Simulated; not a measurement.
# O6PtNa2H6, a composed functional: a self-consistent calculation at fixed positions

Program: an electronic-structure code (development build), plane waves with its own PAW datasets. The cell is strained, with displaced atoms. It was generated, and needn't be a real material.

## Input

Lengths are in Å, energies in eV and positions fractional. Keys for the starting density, mixing and convergence are left out.

```yaml
crystal:
  lattice:
    - [2.877354, 5.076241, 0.002964]
    - [-2.894238, 5.085989, -0.038829]
    - [0.03408, -0.016886, 4.735769]
  atoms:
    - { symbol: O, position: [0.295244, 0.728781, 0.255426] }
    - { symbol: O, position: [0.978441, 0.297279, 0.253733] }
    - { symbol: O, position: [0.722492, 0.981199, 0.255964] }
    - { symbol: O, position: [0.699394, 0.269527, 0.746353] }
    - { symbol: O, position: [0.024822, 0.700977, 0.745526] }
    - { symbol: O, position: [0.274418, 0.024094, 0.744785] }
    - { symbol: Pt, position: [0.000367, 0.004559, 0.995983] }
    - { symbol: Na, position: [0.335927, 0.331217, 0.995258] }
    - { symbol: Na, position: [0.664106, 0.667641, 0.998389] }
    - { symbol: H, position: [0.350208, 0.798629, 0.406728] }
    - { symbol: H, position: [0.854293, 0.347254, 0.404541] }
    - { symbol: H, position: [0.806995, 0.849338, 0.408355] }
    - { symbol: H, position: [0.655867, 0.194591, 0.593184] }
    - { symbol: H, position: [0.152996, 0.648472, 0.594502] }
    - { symbol: H, position: [0.199126, 0.145277, 0.59592] }
kpoints:
  mp_grid: { grid: [4, 4, 4], shift: [0.0, 0.5, 0.0] }
magnetization:
  spin_polarized: false
scf:
  occupations: { method: fermi_dirac, width: 0.0963 }
  lower_state_search: "off"
hamiltonian:
  pseudopotentials: { kind: paw }
  xc: { exchange: r2scan, correlation: pbe }
basis:
  ecutwfc: 500
```

## Result

- Free energy: -19021.6984 eV per cell, -1268.1132 eV per atom (its zero depends on the PAW datasets)
- Energy extrapolated to zero smearing: -19021.6984 eV per cell
- Valence electrons: 78
- k-points at the start of the run: 32
- Spin: not polarised

Electrons near each atom are the smooth valence density's integral over a sphere (radii in Å: O 0.95, Pt 1.40, Na 1.40, H 0.66). The spheres may overlap, only waves up to 11 Å⁻¹ are summed, and the values aren't ionic charges.

| Atom | Electrons |
|---|---|
| O 1 | 5.88 |
| O 2 | 5.90 |
| O 3 | 5.84 |
| O 4 | 5.91 |
| O 5 | 5.88 |
| O 6 | 5.90 |
| Pt 7 | 17.16 |
| Na 8 | 8.41 |
| Na 9 | 8.38 |
| H 10 | 1.10 |
| H 11 | 1.12 |
| H 12 | 1.00 |
| H 13 | 1.13 |
| H 14 | 1.08 |
| H 15 | 1.13 |

Long-wave Fourier components of the smooth valence density, as its integral over the cell times exp(-iG·r), in electrons:

| h k l | d, Å | Re | Im |
|---|---|---|---|
| 1 1 0 | 5.081 | 13.3 | -0.19 |
| 0 1 0 | 5.025 | 13.6 | -0.64 |
| 1 0 0 | 5.011 | 12.9 | -0.24 |
| 0 0 1 | 4.735 | 25.2 | 0.67 |
| 1 1 -1 | 3.476 | 7.16 | -0.55 |
| 0 1 -1 | 3.474 | 1.91 | -0.63 |
| 1 0 1 | 3.457 | 6.59 | 0.08 |
| 1 1 1 | 3.452 | 1.63 | -0.34 |
| 1 0 -1 | 3.426 | 1.62 | -0.05 |
| 0 1 1 | 3.419 | 6.66 | -0.28 |
| 1 2 0 | 2.925 | 11.2 | -0.44 |
| 2 1 0 | 2.917 | 10.4 | -0.47 |
| 1 -1 0 | 2.886 | 10.2 | 0.21 |
| 2 2 0 | 2.541 | -5.28 | -0.09 |

This state isn't known to be the ground state.
